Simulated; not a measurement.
# Fe2F12PbZn, PBEsol: a self-consistent calculation at fixed positions

Program: an electronic-structure code (development build), plane waves with its own PAW datasets. The cell is a stack of two films. It was generated, and needn't be a real material.

## Input

Lengths are in Å, energies in eV and positions fractional. Keys for the starting density, mixing and convergence are left out.

```yaml
crystal:
  lattice:
    - [4.927002, 0.119529, 0.124807]
    - [2.359985, -4.285849, 0.027184]
    - [0.237517, 0.077394, 9.840524]
  atoms:
    - { symbol: Fe, position: [0.407357, 0.134067, 0.166628], spin: 4.0 }
    - { symbol: Fe, position: [0.745362, 0.450957, 0.374263], spin: -4.0 }
    - { symbol: F, position: [0.421006, 0.788986, 0.278859] }
    - { symbol: F, position: [0.073928, 0.419213, 0.2754] }
    - { symbol: F, position: [0.703269, 0.144669, 0.271513] }
    - { symbol: F, position: [0.397812, 0.45454, 0.053878] }
    - { symbol: F, position: [0.731811, 0.803877, 0.050853] }
    - { symbol: F, position: [0.10072, 0.102815, 0.056159] }
    - { symbol: Pb, position: [0.854279, 0.299943, 0.913664] }
    - { symbol: F, position: [0.21791, 0.301848, 0.50697] }
    - { symbol: F, position: [0.837921, 0.943676, 0.518995] }
    - { symbol: F, position: [0.511777, 0.665034, 0.518761] }
    - { symbol: F, position: [0.818423, 0.653352, 0.77052] }
    - { symbol: F, position: [0.217994, 0.972987, 0.772411] }
    - { symbol: F, position: [0.53646, 0.271617, 0.775157] }
    - { symbol: Zn, position: [0.519923, 0.96037, 0.652788] }
kpoints:
  mp_grid: { grid: [4, 4, 2], shift: [0.5, 0.5, 0.5] }
magnetization:
  spin_polarized: true
scf:
  occupations: { method: fermi_dirac }
hamiltonian:
  pseudopotentials: { kind: paw }
  xc: pbesol
basis:
  ecutwfc: 420
```

## Result

- Free energy: -33533.9655 eV per cell, -2095.8728 eV per atom (its zero depends on the PAW datasets)
- Energy extrapolated to zero smearing: -33533.8959 eV per cell
- Valence electrons: 142
- k-points at the start of the run: 16
- Spin: collinear
- Total spin moment of the cell: about -0.4 μB

Electrons near each atom are the smooth valence density's integral over a sphere (radii in Å: Fe 1.40, F 0.96, Pb 1.40, Zn 1.40). The spheres may overlap, only waves up to 11 Å⁻¹ are summed, and the values aren't ionic charges. The spin moments are the program's own, from other spheres that don't overlap.

| Atom | Electrons | Spin moment, μB |
|---|---|---|
| Fe 1 | 16.21 | 3.64 |
| Fe 2 | 16.04 | -3.56 |
| F 3 | 6.69 | -0.01 |
| F 4 | 6.76 | -0.01 |
| F 5 | 6.73 | 0.03 |
| F 6 | 6.66 | 0.12 |
| F 7 | 6.64 | 0.12 |
| F 8 | 6.80 | 0.03 |
| Pb 9 | 12.15 | -0.01 |
| F 10 | 6.55 | -0.21 |
| F 11 | 6.59 | -0.13 |
| F 12 | 6.71 | -0.19 |
| F 13 | 6.65 | -0.01 |
| F 14 | 6.70 | 0.00 |
| F 15 | 6.65 | -0.01 |
| Zn 16 | 11.96 | -0.01 |

Long-wave Fourier components of the smooth valence density, as its integral over the cell times exp(-iG·r), in electrons:

| h k l | d, Å | Re | Im |
|---|---|---|---|
| 0 0 1 | 9.831 | -0.18 | -12.7 |
| 0 0 2 | 4.915 | -8.17 | -2.72 |
| 1 0 0 | 4.369 | -21.3 | 14.4 |
| 0 1 0 | 4.341 | 6.06 | -20.3 |
| 1 1 0 | 4.195 | -17.7 | -18.3 |
| 1 0 1 | 4.070 | 2.45 | -2.95 |
| 0 1 -1 | 3.992 | 16.2 | -20.9 |
| 0 1 1 | 3.951 | -5.09 | -3.15 |
| 1 0 -1 | 3.920 | 9.29 | -11.1 |
| 1 1 1 | 3.908 | 1.58 | 5.94 |
| 1 1 -1 | 3.811 | 3.35 | 1.41 |
| 1 0 2 | 3.351 | -10.5 | 23.4 |
| 0 1 -2 | 3.277 | -14.1 | 32.0 |
| 0 0 3 | 3.277 | -2.06 | -8.04 |

This state isn't known to be the ground state.
